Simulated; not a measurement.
# Tl4Pb2Hf2Se8, r2SCAN: a self-consistent calculation at fixed positions

Program: an electronic-structure code (development build), plane waves with its own PAW datasets. The cell is a known structure type with other elements put in, at an estimated volume, with no exact symmetry. It was generated, and needn't be a real material.

## Input

Lengths are in Å, energies in eV and positions fractional. Keys for the starting density, mixing and convergence are left out.

```yaml
crystal:
  lattice:
    - [0.05771059, 8.12562753, -0.06954721]
    - [7.46576397, -4.00854619, 0.00109158]
    - [2.17283078, 0.06909222, -6.25620937]
  atoms:
    - { symbol: Tl, position: [0.614874, 0.484685, 0.797376] }
    - { symbol: Tl, position: [0.091563, 0.464108, 0.803586] }
    - { symbol: Tl, position: [0.363962, 0.478056, 0.229095] }
    - { symbol: Tl, position: [0.911472, 0.504048, 0.265815] }
    - { symbol: Pb, position: [0.622949, 0.001645, 0.733256] }
    - { symbol: Pb, position: [0.362314, 0.983675, 0.273528] }
    - { symbol: Hf, position: [0.122858, 0.008246, 0.764912] }
    - { symbol: Hf, position: [0.891203, 0.981389, 0.254271] }
    - { symbol: Se, position: [0.17053, 0.200819, 0.998484] }
    - { symbol: Se, position: [0.987544, 0.825492, 0.521613] }
    - { symbol: Se, position: [0.802147, 0.813464, 0.993035] }
    - { symbol: Se, position: [0.969443, 0.204313, 0.467122] }
    - { symbol: Se, position: [0.473718, 0.204236, 0.559352] }
    - { symbol: Se, position: [0.255187, 0.813953, 0.941887] }
    - { symbol: Se, position: [0.565182, 0.806446, 0.458259] }
    - { symbol: Se, position: [0.766153, 0.202942, 0.049577] }
kpoints:
  mp_grid: { grid: [3, 3, 3], shift: [0.0, 0.0, 0.5] }
magnetization:
  spin_polarized: false
scf:
  occupations: { method: cold, width: 0.0695 }
  lower_state_search: "off"
hamiltonian:
  pseudopotentials: { kind: paw }
  xc: r2scan
basis:
  ecutwfc: 500
```

## Result

- Free energy: -144975.3415 eV per cell, -9060.9588 eV per atom (its zero depends on the PAW datasets)
- Energy extrapolated to zero smearing: -144975.3415 eV per cell
- Valence electrons: 260
- k-points at the start of the run: 14
- Spin: not polarised

Electrons near each atom are the smooth valence density's integral over a sphere (radii in Å: Tl 1.40, Pb 1.40, Hf 1.40, Se 1.40). The spheres may overlap, only waves up to 11 Å⁻¹ are summed, and the values aren't ionic charges.

| Atom | Electrons |
|---|---|
| Tl 1 | 11.23 |
| Tl 2 | 11.39 |
| Tl 3 | 11.21 |
| Tl 4 | 11.29 |
| Pb 5 | 12.15 |
| Pb 6 | 11.97 |
| Hf 7 | 24.29 |
| Hf 8 | 24.62 |
| Se 9 | 15.55 |
| Se 10 | 15.54 |
| Se 11 | 15.39 |
| Se 12 | 15.32 |
| Se 13 | 15.25 |
| Se 14 | 15.31 |
| Se 15 | 15.27 |
| Se 16 | 15.25 |

Long-wave Fourier components of the smooth valence density, as its integral over the cell times exp(-iG·r), in electrons:

| h k l | d, Å | Re | Im |
|---|---|---|---|
| 0 1 0 | 7.069 | 67.4 | -4.54 |
| 1 0 0 | 7.068 | 36.0 | 4.93 |
| 1 -1 0 | 7.020 | 29.2 | 4.68 |
| 0 0 1 | 6.246 | 6.02 | 1.03 |
| 0 1 1 | 5.716 | -6.30 | 0.32 |
| 1 0 1 | 5.167 | 33.4 | -14.8 |
| 1 -1 -1 | 5.059 | -28.9 | 3.34 |
| 1 -1 1 | 4.353 | 27.9 | 0.29 |
| 1 0 -1 | 4.309 | -9.95 | -2.03 |
| 1 1 0 | 4.090 | 14.1 | -1.52 |
| 1 -2 0 | 4.062 | 14.6 | -10.3 |
| 2 -1 0 | 4.062 | 3.08 | 6.79 |
| 0 1 -1 | 4.059 | -7.97 | -4.02 |
| 1 1 1 | 4.011 | 22.5 | -6.68 |

This state isn't known to be the ground state.
